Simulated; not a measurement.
# C2CuRb, PBE: a self-consistent calculation at fixed positions

Program: an electronic-structure code (development build), plane waves with its own PAW datasets. The cell matches entry 1536174 of the Crystallography Open Database, at 1.022 times its volume per atom.

## Input

Lengths are in Å, energies in eV and positions fractional. Keys for the starting density, mixing and convergence are left out.

```yaml
crystal:
  lattice:
    - [4.493691, 0.0, 0.0]
    - [0.0, 4.493691, 0.0]
    - [0.0, 0.0, 4.953818]
  atoms:
    - { symbol: C, position: [0.0, 0.0, 0.378] }
    - { symbol: C, position: [0.0, 0.0, 0.622] }
    - { symbol: Cu, position: [0.0, 0.0, 0.0] }
    - { symbol: Rb, position: [0.5, 0.5, 0.5] }
kpoints:
  mp_grid: { grid: [4, 4, 4], shift: [0.0, 0.0, 0.0] }
magnetization:
  spin_polarized: false
scf:
  occupations: { method: fermi_dirac }
  lower_state_search: "off"
hamiltonian:
  pseudopotentials: { kind: paw }
  xc: pbe
basis:
  ecutwfc: 420
```

## Result

- Free energy: -10393.2077 eV per cell, -2598.3019 eV per atom (its zero depends on the PAW datasets)
- Energy extrapolated to zero smearing: -10393.2077 eV per cell
- Valence electrons: 36
- k-points at the start of the run: 18
- Spin: not polarised

Electrons near each atom are the smooth valence density's integral over a sphere (radii in Å: C 1.06, Cu 1.40, Rb 1.40). The spheres may overlap, only waves up to 11 Å⁻¹ are summed, and the values aren't ionic charges.

| Atom | Electrons |
|---|---|
| C 1 | 4.40 |
| C 2 | 4.40 |
| Cu 3 | 18.90 |
| Rb 4 | 7.43 |

Long-wave Fourier components of the smooth valence density, as its integral over the cell times exp(-iG·r), in electrons:

| h k l | d, Å | Re | Im |
|---|---|---|---|
| 0 0 1 | 4.954 | 5.64 | 0.00 |
| 0 1 0 | 4.494 | 17.1 | 0.00 |
| 1 0 0 | 4.494 | 17.1 | 0.00 |
| 0 1 1 | 3.328 | 16.2 | 0.00 |
| 0 1 -1 | 3.328 | 16.2 | 0.00 |
| 1 0 1 | 3.328 | 16.2 | 0.00 |
| 1 0 -1 | 3.328 | 16.2 | 0.00 |
| 1 1 0 | 3.178 | 24.4 | 0.00 |
| 1 -1 0 | 3.178 | 24.4 | 0.00 |
| 1 1 1 | 2.675 | 7.24 | 0.00 |
| 1 1 -1 | 2.675 | 7.24 | 0.00 |
| 1 -1 1 | 2.675 | 7.24 | 0.00 |
| 1 -1 -1 | 2.675 | 7.24 | 0.00 |
| 0 0 2 | 2.477 | 16.4 | 0.00 |

This state isn't known to be the ground state.
